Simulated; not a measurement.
# Au2La, a composed functional: a self-consistent calculation at fixed positions

Program: an electronic-structure code (development build), plane waves with its own PAW datasets. The cell is a known structure type with other elements put in, then strained and with its atoms displaced. It was generated, and needn't be a real material.

## Input

Lengths are in Å, energies in eV and positions fractional. Keys for the starting density, mixing and convergence are left out.

```yaml
crystal:
  lattice:
    - [0.011051, 3.59629, -0.000741]
    - [3.793688, 0.011051, -0.045199]
    - [1.958767, 1.804595, -4.699148]
  atoms:
    - { symbol: Au, position: [0.321087, 0.33077, 0.346517] }
    - { symbol: Au, position: [0.671264, 0.660575, 0.655275] }
    - { symbol: La, position: [0.009146, 0.005003, 0.990549] }
kpoints:
  mp_grid: { grid: [5, 5, 4], shift: [0.5, 0.5, 0.5] }
magnetization:
  spin_polarized: false
scf:
  occupations: { method: fermi_dirac }
  lower_state_search: "off"
hamiltonian:
  pseudopotentials: { kind: paw }
  xc: { exchange: rpbe, correlation: lyp }
basis:
  ecutwfc: 420
```

## Result

- Free energy: -32553.9733 eV per cell, -10851.3244 eV per atom (its zero depends on the PAW datasets)
- Energy extrapolated to zero smearing: -32553.9471 eV per cell
- Valence electrons: 49
- k-points at the start of the run: 50
- Spin: not polarised

Electrons near each atom are the smooth valence density's integral over a sphere (radii in Å: Au 1.40, La 1.40). The spheres may overlap, only waves up to 11 Å⁻¹ are summed, and the values aren't ionic charges.

| Atom | Electrons |
|---|---|
| Au 1 | 17.97 |
| Au 2 | 17.99 |
| La 3 | 8.38 |

Long-wave Fourier components of the smooth valence density, as its integral over the cell times exp(-iG·r), in electrons:

| h k l | d, Å | Re | Im |
|---|---|---|---|
| 0 0 1 | 4.675 | -10.5 | 0.51 |
| 0 1 1 | 3.544 | -6.11 | -0.10 |
| 0 1 0 | 3.486 | -8.44 | -0.53 |
| 1 0 1 | 3.357 | -7.55 | -0.22 |
| 1 0 0 | 3.356 | -6.90 | -0.56 |
| 1 1 1 | 2.618 | 23.6 | 0.84 |
| 1 -1 0 | 2.602 | 23.4 | -0.14 |
| 0 1 2 | 2.437 | 21.1 | 0.51 |
| 0 1 -1 | 2.380 | 20.6 | 0.39 |
| 1 0 2 | 2.356 | 20.3 | 0.36 |
| 1 0 -1 | 2.355 | 20.2 | 0.26 |
| 0 0 2 | 2.338 | -4.29 | 0.36 |
| 1 1 2 | 2.300 | -7.99 | -0.34 |
| 1 -1 -1 | 2.289 | -8.37 | -0.23 |

This state isn't known to be the ground state.
